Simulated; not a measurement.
# Se3, HSE06 with spin-orbit coupling: a self-consistent calculation at fixed positions

Program: an electronic-structure code (development build), plane waves with its own PAW datasets. The cell is a known structure type with other elements put in, at an estimated volume. It was generated, and needn't be a real material.

## Input

Lengths are in Å, energies in eV and positions fractional. Keys for the starting density, mixing and convergence are left out.

```yaml
crystal:
  lattice:
    - [4.089236, 0.0, 0.0]
    - [-2.044618, 3.541383, 0.0]
    - [0.0, 0.0, 5.433655]
  atoms:
    - { symbol: Se, position: [0.7364, 0.0, 0.3333] }
    - { symbol: Se, position: [0.0, 0.7364, 0.66663] }
    - { symbol: Se, position: [0.2636, 0.2636, 0.99997] }
kpoints:
  mp_grid: { grid: [3, 3, 2], shift: [0, 0, 0] }
magnetization:
  noncollinear: true
  spin_orbit: true
scf:
  occupations: { method: fermi_dirac }
hamiltonian:
  pseudopotentials: { kind: paw_fr }
  xc: hse06
basis:
  ecutwfc: 420
```

## Result

The hybrid ran on the mesh above. Its free energy and density were then corrected to a 5×5×4 mesh, by adding the change that a PBE run showed between the two meshes.

- Free energy: -16408.4539 eV per cell, -5469.4846 eV per atom (its zero depends on the PAW datasets)
- Valence electrons: 48
- k-points at the start of the run: 6
- Spin: spinor wavefunctions, with every site's spin moment under 0.01 μB

Electrons near each atom are the smooth valence density's integral over a sphere (radii in Å: Se 1.40). The spheres may overlap, only waves up to 11 Å⁻¹ are summed, and the values aren't ionic charges.

| Atom | Electrons |
|---|---|
| Se 1 | 14.72 |
| Se 2 | 14.72 |
| Se 3 | 14.71 |

Long-wave Fourier components of the smooth valence density, as its integral over the cell times exp(-iG·r), in electrons:

| h k l | d, Å | Re | Im |
|---|---|---|---|
| 0 1 0 | 3.541 | 9.77 | 0.00 |
| 1 0 0 | 3.541 | 9.77 | 0.00 |
| 1 -1 0 | 3.541 | 9.77 | 0.00 |
| 0 1 1 | 2.967 | -15.0 | -26.0 |
| 0 1 -1 | 2.967 | 3.41 | -5.91 |
| 1 0 1 | 2.967 | 3.41 | -5.91 |
| 1 0 -1 | 2.967 | -15.0 | -26.0 |
| 1 -1 1 | 2.967 | 30.1 | 0.01 |
| 1 -1 -1 | 2.967 | -6.82 | 0.00 |
| 0 1 2 | 2.156 | 2.77 | -4.80 |
| 0 1 -2 | 2.156 | -11.8 | -20.4 |
| 1 0 2 | 2.156 | -11.8 | -20.4 |
| 1 0 -2 | 2.156 | 2.77 | -4.80 |
| 1 -1 2 | 2.156 | -5.54 | 0.00 |

This state isn't known to be the ground state.
